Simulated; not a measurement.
# F6KTl2Mo, a composed functional: a self-consistent calculation at fixed positions

Program: an electronic-structure code (development build), plane waves with its own PAW datasets. The cell is a slab in vacuum. It was generated, and needn't be a real material.

## Input

Lengths are in Å, energies in eV and positions fractional. Keys for the starting density, mixing and convergence are left out.

```yaml
crystal:
  lattice:
    - [14.07273, 0.0, 0.0]
    - [-1.440169, 6.197559, 0.0]
    - [0.0, 0.0, 18.63110218]
  atoms:
    - { symbol: F, position: [0.304564, 0.943656, 0.46563947] }
    - { symbol: F, position: [0.984119, 0.282474, 0.50629093] }
    - { symbol: F, position: [0.983132, 0.825647, 0.50978839] }
    - { symbol: F, position: [0.307155, 0.490958, 0.46341722] }
    - { symbol: F, position: [0.470508, 0.802949, 0.51794074] }
    - { symbol: F, position: [0.817263, 0.972628, 0.45622636] }
    - { symbol: K, position: [0.642634, 0.887034, 0.48986256] }
    - { symbol: Tl, position: [0.484787, 0.301266, 0.51856763] }
    - { symbol: Tl, position: [0.802073, 0.456345, 0.45869702] }
    - { symbol: Mo, position: [0.328505, 0.730879, 0.54377364] }
kpoints:
  mp_grid: { grid: [2, 3, 1], shift: [0.0, 0.5, 0.0] }
magnetization:
  spin_polarized: false
scf:
  occupations: { method: fermi_dirac }
  lower_state_search: "off"
hamiltonian:
  pseudopotentials: { kind: paw }
  xc:
    exchange: { pbe: { weight: 1.0, kappa: 1.155, mu: 0.1089 } }
    correlation: pbe
efield:
  axis: 3
  dipole_correction: true
basis:
  ecutwfc: 420
```

## Result

- Free energy: -33676.6171 eV per cell, -3367.6617 eV per atom (its zero depends on the PAW datasets)
- Energy extrapolated to zero smearing: -33676.2495 eV per cell
- Valence electrons: 91
- k-points at the start of the run: 4
- Spin: not polarised

Electrons near each atom are the smooth valence density's integral over a sphere (radii in Å: F 0.96, K 1.40, Tl 1.40, Mo 1.40). The spheres may overlap, only waves up to 11 Å⁻¹ are summed, and the values aren't ionic charges.

| Atom | Electrons |
|---|---|
| F 1 | 6.59 |
| F 2 | 6.44 |
| F 3 | 6.44 |
| F 4 | 6.57 |
| F 5 | 6.68 |
| F 6 | 6.57 |
| K 7 | 7.86 |
| Tl 8 | 11.09 |
| Tl 9 | 11.03 |
| Mo 10 | 12.38 |

Long-wave Fourier components of the smooth valence density, as its integral over the cell times exp(-iG·r), in electrons:

| h k l | d, Å | Re | Im |
|---|---|---|---|
| 0 0 1 | 18.631 | -88.1 | -2.29 |
| 1 0 0 | 13.707 | -14.2 | -1.24 |
| 1 0 1 | 11.041 | 19.1 | -2.36 |
| 1 0 -1 | 11.041 | 8.34 | 4.61 |
| 0 0 2 | 9.316 | 80.0 | 4.36 |
| 1 0 2 | 7.705 | -22.1 | 5.57 |
| 1 0 -2 | 7.705 | -2.52 | -7.23 |
| 2 0 0 | 6.854 | -1.15 | 30.7 |
| 2 0 1 | 6.432 | 1.47 | -22.4 |
| 2 0 -1 | 6.432 | -0.89 | -36.2 |
| 0 0 3 | 6.210 | -68.2 | -5.96 |
| 1 -1 0 | 6.198 | -10.1 | 8.92 |
| 0 1 0 | 6.198 | 1.04 | 12.1 |
| 1 -1 1 | 5.881 | 8.48 | -10.2 |

This state isn't known to be the ground state.
